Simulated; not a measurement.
# Cr4Sb4, a composed functional: a self-consistent calculation at fixed positions

Program: an electronic-structure code (development build), plane waves with its own PAW datasets. The cell is a crystal's, with a point defect. It was generated, and needn't be a real material.

## Input

Lengths are in Å, energies in eV and positions fractional. Keys for the starting density, mixing and convergence are left out.

```yaml
crystal:
  lattice:
    - [2.105219, 3.589738, -5.457832]
    - [-2.045963, 3.545097, -0.006821]
    - [2.085233, 3.557339, 5.429098]
  atoms:
    - { symbol: Cr, position: [0.965912, 0.968612, 0.98689] }
    - { symbol: Cr, position: [0.484112, 0.041417, 0.498156] }
    - { symbol: Sb, position: [0.245183, 0.980358, 0.752397] }
    - { symbol: Cr, position: [0.752478, 0.038193, 0.275246] }
    - { symbol: Sb, position: [0.048516, 0.354902, 0.319305] }
    - { symbol: Sb, position: [0.528223, 0.337335, 0.772896] }
    - { symbol: Sb, position: [0.487402, 0.663135, 0.199595] }
    - { symbol: Cr, position: [0.914163, 0.715837, 0.655719] }
kpoints:
  mp_grid: { grid: [3, 5, 3], shift: [0.0, 0.5, 0.5] }
magnetization:
  spin_polarized: false
scf:
  occupations: { method: fermi_dirac, width: 0.0238 }
  lower_state_search: "off"
hamiltonian:
  pseudopotentials: { kind: paw }
  xc: { exchange: rpw86, correlation: lda }
basis:
  ecutwfc: 420
```

## Result

- Free energy: -40067.5336 eV per cell, -5008.4417 eV per atom (its zero depends on the PAW datasets)
- Energy extrapolated to zero smearing: -40067.5195 eV per cell
- Valence electrons: 116
- k-points at the start of the run: 23
- Spin: not polarised

Electrons near each atom are the smooth valence density's integral over a sphere (radii in Å: Cr 1.40, Sb 1.40). The spheres may overlap, only waves up to 11 Å⁻¹ are summed, and the values aren't ionic charges.

| Atom | Electrons |
|---|---|
| Cr 1 | 13.24 |
| Cr 2 | 13.57 |
| Sb 3 | 13.52 |
| Cr 4 | 13.66 |
| Sb 5 | 13.40 |
| Sb 6 | 13.41 |
| Sb 7 | 13.37 |
| Cr 8 | 13.30 |

Long-wave Fourier components of the smooth valence density, as the integral over the cell of the density times exp(-iG·r), in electrons:

| h k l | d, Å | Re | Im |
|---|---|---|---|
| 1 0 0 | 6.024 | -2.11 | 5.04 |
| 0 0 1 | 5.990 | -8.43 | 0.52 |
| 1 0 -1 | 5.443 | -4.95 | 0.83 |
| 1 1 0 | 3.836 | 0.70 | 7.37 |
| 0 1 1 | 3.827 | -2.81 | 9.08 |
| 1 0 1 | 3.601 | 17.5 | -0.78 |
| 1 1 1 | 3.559 | 22.6 | -0.07 |
| 0 1 0 | 3.558 | 21.6 | 0.29 |
| 2 0 -1 | 3.249 | 5.87 | 1.83 |
| 1 0 -2 | 3.233 | 3.92 | -3.40 |
| 2 0 0 | 3.012 | 28.5 | 7.09 |
| 0 0 2 | 2.995 | -24.1 | 0.36 |
| 2 1 0 | 2.987 | -31.1 | 7.13 |
| 1 -1 -1 | 2.978 | -28.7 | -2.20 |

This state isn't known to be the ground state. Spin polarisation was switched off, and a magnetic state may lie much lower.
